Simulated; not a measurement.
# Se2HoRb, PBE with spin-orbit coupling: a self-consistent calculation at fixed positions

Program: an electronic-structure code (development build), plane waves with its own PAW datasets. The cell matches entry 4318776 of the Crystallography Open Database, at 0.973 times its volume per atom.

## Input

Lengths are in Å, energies in eV and positions fractional. Keys for the starting density, mixing and convergence are left out.

```yaml
crystal:
  lattice:
    - [2.074648, 3.593394, 0.0]
    - [-2.074648, 3.593394, 0.0]
    - [-2.074648, 1.197795, 7.813191]
  atoms:
    - { symbol: Se, position: [0.23239, 0.53522, 0.69717] }
    - { symbol: Se, position: [0.76761, 0.46478, 0.30283] }
    - { symbol: Ho, position: [0.5, 0.0, 0.5], spin: 4, spin_axis: [-0.25387, 0.14657, 0.95607] }
    - { symbol: Rb, position: [0.0, 0.0, 0.0] }
kpoints:
  mp_grid: { grid: [5, 5, 3], shift: [0.0, 0.5, 0.0] }
magnetization:
  noncollinear: true
  spin_orbit: true
scf:
  occupations: { method: fermi_dirac }
hamiltonian:
  pseudopotentials: { kind: paw_fr }
  xc: pbe
basis:
  ecutwfc: 420
```

## Result

- Free energy: -25545.3724 eV per cell, -6386.3431 eV per atom (its zero depends on the PAW datasets)
- Energy extrapolated to zero smearing: -25545.3559 eV per cell
- Valence electrons: 62
- k-points at the start of the run: 38
- Spin: spinor wavefunctions
- Total spin moment of the cell: about (-0.2, 3.6, 0.9) μB

Electrons near each atom are the smooth valence density's integral over a sphere (radii in Å: Se 1.40, Ho 1.40, Rb 1.40). The spheres may overlap, only waves up to 11 Å⁻¹ are summed, and the values aren't ionic charges. The spin moments are the program's own, under a smooth weight round each atom that overlaps its neighbours', so an atom can show some of a neighbour's spin and they needn't add up to the total.

| Atom | Electrons | Spin moment (x, y, z), μB |
|---|---|---|
| Se 1 | 15.13 | 0.00, 0.03, 0.01 |
| Se 2 | 15.13 | 0.00, 0.03, 0.01 |
| Ho 3 | 18.80 | -0.20, 3.35, 0.86 |
| Rb 4 | 7.48 | 0.00, 0.00, 0.00 |

Long-wave Fourier components of the smooth valence density, as its integral over the cell times exp(-iG·r), in electrons:

| h k l | d, Å | Re | Im |
|---|---|---|---|
| 0 0 1 | 7.813 | -21.3 | 0.00 |
| 0 0 2 | 3.907 | 1.08 | 0.00 |
| 0 1 1 | 3.552 | -7.13 | 0.00 |
| 1 0 0 | 3.552 | -7.13 | 0.00 |
| 1 1 0 | 3.552 | -7.13 | 0.00 |
| 0 1 0 | 3.436 | -3.70 | 0.00 |
| 1 0 -1 | 3.436 | -3.70 | 0.00 |
| 1 1 1 | 3.436 | -3.70 | 0.00 |
| 0 1 2 | 3.063 | 38.0 | 0.00 |
| 1 0 1 | 3.063 | 38.0 | 0.00 |
| 1 1 -1 | 3.063 | 38.0 | 0.00 |
| 0 1 -1 | 2.852 | 2.01 | 0.00 |
| 1 0 -2 | 2.852 | 2.02 | 0.00 |
| 1 1 2 | 2.852 | 2.02 | 0.00 |

This state isn't known to be the ground state. An open f shell has many self-consistent states, and a run often ends in a higher one.
